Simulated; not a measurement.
# Tl4S4, r2SCAN: a self-consistent calculation at fixed positions

Program: an electronic-structure code (development build), plane waves with its own PAW datasets. The cell is a crystal's, with a point defect. It was generated, and needn't be a real material.

## Input

Lengths are in Å, energies in eV and positions fractional. Keys for the starting density, mixing and convergence are left out.

```yaml
crystal:
  lattice:
    - [6.225139, 3.680301, -0.00793]
    - [-2.024141, 3.592131, -0.019962]
    - [-0.014766, -2.444226, 7.385417]
  atoms:
    - { symbol: Tl, position: [0.224891, 0.735411, 0.543179] }
    - { symbol: Tl, position: [0.766128, 0.305888, 0.516569] }
    - { symbol: Tl, position: [0.941602, 0.022274, 0.00134] }
    - { symbol: S, position: [0.529617, 0.583211, 0.956745] }
    - { symbol: S, position: [0.209585, 0.362493, 0.778029] }
    - { symbol: Tl, position: [0.660698, 0.879705, 0.805881] }
    - { symbol: S, position: [0.391213, 0.175512, 0.212456] }
    - { symbol: S, position: [0.864219, 0.58456, 0.205254] }
kpoints:
  mp_grid: { grid: [3, 5, 3], shift: [0.0, 0.0, 0.0] }
magnetization:
  spin_polarized: false
scf:
  occupations: { method: fermi_dirac }
  lower_state_search: "off"
hamiltonian:
  pseudopotentials: { kind: paw }
  xc: r2scan
basis:
  ecutwfc: 500
```

## Result

- Free energy: -49453.3057 eV per cell, -6181.6632 eV per atom (its zero depends on the PAW datasets)
- Energy extrapolated to zero smearing: -49453.2170 eV per cell
- Valence electrons: 76
- k-points at the start of the run: 23
- Spin: not polarised

Electrons near each atom are the smooth valence density's integral over a sphere (radii in Å: Tl 1.40, S 1.32). The spheres may overlap, only waves up to 11 Å⁻¹ are summed, and the values aren't ionic charges.

| Atom | Electrons |
|---|---|
| Tl 1 | 11.17 |
| Tl 2 | 11.16 |
| Tl 3 | 11.47 |
| S 4 | 5.24 |
| S 5 | 5.13 |
| Tl 6 | 11.75 |
| S 7 | 4.93 |
| S 8 | 5.19 |

Long-wave Fourier components of the smooth valence density, as its integral over the cell times exp(-iG·r), in electrons:

| h k l | d, Å | Re | Im |
|---|---|---|---|
| 0 0 1 | 7.374 | 1.62 | 11.2 |
| 1 0 0 | 7.133 | 3.05 | 10.2 |
| 1 0 -1 | 5.604 | 2.93 | 10.9 |
| 1 0 1 | 4.754 | -0.82 | 2.41 |
| 0 1 -1 | 3.980 | 16.8 | -2.05 |
| 0 1 0 | 3.960 | 4.04 | 2.85 |
| 0 0 2 | 3.687 | 10.6 | -1.23 |
| 1 1 -1 | 3.572 | -6.64 | 3.22 |
| 2 0 0 | 3.567 | -12.9 | 1.01 |
| 1 0 -2 | 3.518 | 15.1 | 6.88 |
| 1 -1 0 | 3.501 | -2.23 | 6.44 |
| 2 0 -1 | 3.438 | 6.77 | 12.1 |
| 1 1 0 | 3.425 | 8.20 | 1.96 |
| 1 -1 1 | 3.387 | 9.77 | 9.57 |

This state isn't known to be the ground state.
